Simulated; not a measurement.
# MnN2Ge2, r2SCAN with spin-orbit coupling: a self-consistent calculation at fixed positions

Program: an electronic-structure code (development build), plane waves with its own PAW datasets. The cell is a known structure type with other elements put in, at an estimated volume. It was generated, and needn't be a real material.

## Input

Lengths are in Å, energies in eV and positions fractional. Keys for the starting density, mixing and convergence are left out.

```yaml
crystal:
  lattice:
    - [3.661706, 3.661706, 0.0]
    - [3.661706, -3.661706, 0.0]
    - [0.0, 0.0, -3.537507]
  atoms:
    - { symbol: Mn, position: [0.0, 0.0, 0.0], spin: 4.5, spin_axis: [0.0, 0.0, -1.0] }
    - { symbol: "N", position: [0.25, 0.75, 0.0] }
    - { symbol: "N", position: [0.75, 0.25, 0.0] }
    - { symbol: Ge, position: [0.233, 0.233, 0.5] }
    - { symbol: Ge, position: [0.767, 0.767, 0.5] }
kpoints:
  mp_grid: { grid: [4, 4, 5], shift: [0.5, 0.5, 0.5] }
magnetization:
  noncollinear: true
  spin_orbit: true
scf:
  occupations: { method: fermi_dirac }
hamiltonian:
  pseudopotentials: { kind: paw_fr }
  xc: r2scan
basis:
  ecutwfc: 500
```

## Result

- Free energy: -13265.4427 eV per cell, -2653.0885 eV per atom (its zero depends on the PAW datasets)
- Energy extrapolated to zero smearing: -13265.3931 eV per cell
- Valence electrons: 53
- k-points at the start of the run: 18
- Spin: spinor wavefunctions
- Total spin moment of the cell: about (0.0, 0.0, -0.4) μB

Electrons near each atom are the smooth valence density's integral over a sphere (radii in Å: Mn 1.40, N 1.02, Ge 1.40). The spheres may overlap, only waves up to 11 Å⁻¹ are summed, and the values aren't ionic charges. The spin moments are the program's own, under a smooth weight round each atom that overlaps its neighbours', so an atom can show some of a neighbour's spin and they needn't add up to the total.

| Atom | Electrons | Spin moment (x, y, z), μB |
|---|---|---|
| Mn 1 | 15.49 | 0.00, 0.00, -1.61 |
| N 2 | 4.46 | 0.00, 0.00, 0.56 |
| N 3 | 4.46 | 0.00, 0.00, 0.56 |
| Ge 4 | 12.49 | 0.00, 0.00, -0.03 |
| Ge 5 | 12.49 | 0.00, 0.00, -0.03 |

Long-wave Fourier components of the smooth valence density, as its integral over the cell times exp(-iG·r), in electrons:

| h k l | d, Å | Re | Im |
|---|---|---|---|
| 0 1 0 | 5.178 | 15.5 | 0.00 |
| 1 0 0 | 5.178 | 15.5 | 0.00 |
| 1 1 0 | 3.662 | -1.25 | 0.00 |
| 1 -1 0 | 3.662 | 25.2 | 0.00 |
| 0 0 1 | 3.538 | -1.77 | 0.00 |
| 0 1 1 | 2.921 | 8.10 | 0.00 |
| 0 1 -1 | 2.921 | 8.10 | 0.00 |
| 1 0 1 | 2.921 | 8.10 | 0.00 |
| 1 0 -1 | 2.921 | 8.10 | 0.00 |
| 0 2 0 | 2.589 | -13.5 | 0.00 |
| 2 0 0 | 2.589 | -13.5 | 0.00 |
| 1 1 1 | 2.544 | 31.6 | 0.00 |
| 1 1 -1 | 2.544 | 31.6 | 0.00 |
| 1 -1 1 | 2.544 | -13.7 | 0.00 |

This state isn't known to be the ground state.
